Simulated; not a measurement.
# O2S2Pr2Cu2, PBE: a self-consistent calculation at fixed positions

Program: an electronic-structure code (development build), plane waves with its own PAW datasets. The cell is strained, with displaced atoms. It was generated, and needn't be a real material.

## Input

Lengths are in Å, energies in eV and positions fractional. Keys for the starting density, mixing and convergence are left out.

```yaml
crystal:
  lattice:
    - [3.874818, 0.00186, -0.001499]
    - [0.00186, 3.872835, -0.0017]
    - [-0.003209, -0.003641, 8.281335]
  atoms:
    - { symbol: O, position: [0.752932, 0.259571, 0.01517] }
    - { symbol: O, position: [0.223121, 0.740531, 0.002777] }
    - { symbol: S, position: [0.245, 0.238063, 0.675516] }
    - { symbol: S, position: [0.745245, 0.732661, 0.333225] }
    - { symbol: Pr, position: [0.238419, 0.25582, 0.148164] }
    - { symbol: Pr, position: [0.746069, 0.753008, 0.86179] }
    - { symbol: Cu, position: [0.746615, 0.254228, 0.501349] }
    - { symbol: Cu, position: [0.285308, 0.706754, 0.504178] }
kpoints:
  mp_grid: { grid: [5, 5, 2], shift: [0.5, 0.5, 0.5] }
magnetization:
  spin_polarized: false
scf:
  occupations: { method: fermi_dirac }
  lower_state_search: "off"
hamiltonian:
  pseudopotentials: { kind: paw }
  xc: pbe
basis:
  ecutwfc: 420
```

## Result

- Free energy: -30067.9319 eV per cell, -3758.4915 eV per atom (its zero depends on the PAW datasets)
- Energy extrapolated to zero smearing: -30067.5007 eV per cell
- Valence electrons: 88
- k-points at the start of the run: 25
- Spin: not polarised

Electrons near each atom are the smooth valence density's integral over a sphere (radii in Å: O 0.95, S 1.32, Pr 1.40, Cu 1.40). The spheres may overlap, only waves up to 11 Å⁻¹ are summed, and the values aren't ionic charges.

| Atom | Electrons |
|---|---|
| O 1 | 5.77 |
| O 2 | 5.77 |
| S 3 | 5.46 |
| S 4 | 5.48 |
| Pr 5 | 10.61 |
| Pr 6 | 10.58 |
| Cu 7 | 18.72 |
| Cu 8 | 18.74 |

Long-wave Fourier components of the smooth valence density, as its integral over the cell times exp(-iG·r), in electrons:

| h k l | d, Å | Re | Im |
|---|---|---|---|
| 0 0 1 | 8.281 | -15.8 | -0.33 |
| 0 0 2 | 4.141 | 35.0 | -1.84 |
| 1 0 0 | 3.875 | -2.56 | 0.48 |
| 0 1 0 | 3.873 | -5.62 | -0.60 |
| 1 0 -1 | 3.511 | 9.07 | 0.31 |
| 0 1 -1 | 3.509 | 9.55 | 0.01 |
| 1 0 1 | 3.509 | 0.66 | -0.62 |
| 0 1 1 | 3.507 | -1.54 | 1.55 |
| 1 0 -2 | 2.830 | 11.1 | 1.67 |
| 0 1 -2 | 2.830 | 9.54 | 0.21 |
| 1 0 2 | 2.828 | -16.5 | 0.72 |
| 0 1 2 | 2.827 | -18.8 | 0.57 |
| 0 0 3 | 2.760 | -24.1 | 0.50 |
| 1 1 0 | 2.740 | 22.1 | 0.49 |

This state isn't known to be the ground state.
